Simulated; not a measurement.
# Si2Tb, a composed functional: a self-consistent calculation at fixed positions

Program: an electronic-structure code (development build), plane waves with its own PAW datasets. The cell matches entry 4344492 of the Crystallography Open Database, at 0.982 times its volume per atom.

## Input

Lengths are in Å, energies in eV and positions fractional. Keys for the starting density, mixing and convergence are left out.

```yaml
crystal:
  lattice:
    - [3.81705256, 0.0, 0.0]
    - [-1.90852628, 3.30566692, 0.0]
    - [0.0, 0.0, 4.11525979]
  atoms:
    - { symbol: Si, position: [0.3333, 0.6667, 0.5] }
    - { symbol: Si, position: [0.6666, 0.3333, 0.5] }
    - { symbol: Tb, position: [0.0, 0.0, 0.0] }
kpoints:
  mp_grid: { grid: [5, 5, 5], shift: [0.0, 0.0, 0.5] }
magnetization:
  spin_polarized: false
scf:
  occupations: { method: fermi_dirac, width: 0.0119 }
hamiltonian:
  pseudopotentials: { kind: paw }
  xc: { exchange: r2scan, correlation: pbesol }
basis:
  ecutwfc: 500
```

## Result

- Free energy: -11247.0842 eV per cell, -3749.0281 eV per atom (its zero depends on the PAW datasets)
- Energy extrapolated to zero smearing: -11247.0837 eV per cell
- Valence electrons: 27
- k-points at the start of the run: 63 (the crystal's symmetry wasn't imposed)
- Spin: not polarised

Electrons near each atom are the smooth valence density's integral over a sphere (radii in Å: Si 1.40, Tb 1.40). The spheres may overlap, only waves up to 11 Å⁻¹ are summed, and the values aren't ionic charges.

| Atom | Electrons |
|---|---|
| Si 1 | 4.03 |
| Si 2 | 4.03 |
| Tb 3 | 16.94 |

Long-wave Fourier components of the smooth valence density, as its integral over the cell times exp(-iG·r), in electrons:

| h k l | d, Å | Re | Im |
|---|---|---|---|
| 0 0 1 | 4.115 | 10.0 | 0.00 |
| 0 1 0 | 3.306 | 11.0 | 0.00 |
| 1 0 0 | 3.306 | 11.0 | 0.00 |
| 1 -1 0 | 3.306 | 11.0 | 0.00 |
| 0 1 1 | 2.577 | 10.8 | 0.00 |
| 0 1 -1 | 2.577 | 10.8 | 0.00 |
| 1 0 1 | 2.577 | 10.8 | 0.00 |
| 1 0 -1 | 2.577 | 10.8 | 0.00 |
| 1 -1 1 | 2.577 | 10.8 | 0.00 |
| 1 -1 -1 | 2.577 | 10.8 | 0.00 |
| 0 0 2 | 2.058 | 8.00 | 0.00 |
| 1 1 0 | 1.909 | 7.02 | 0.00 |
| 1 -2 0 | 1.909 | 7.02 | 0.00 |
| 2 -1 0 | 1.909 | 7.01 | 0.00 |

This state isn't known to be the ground state.
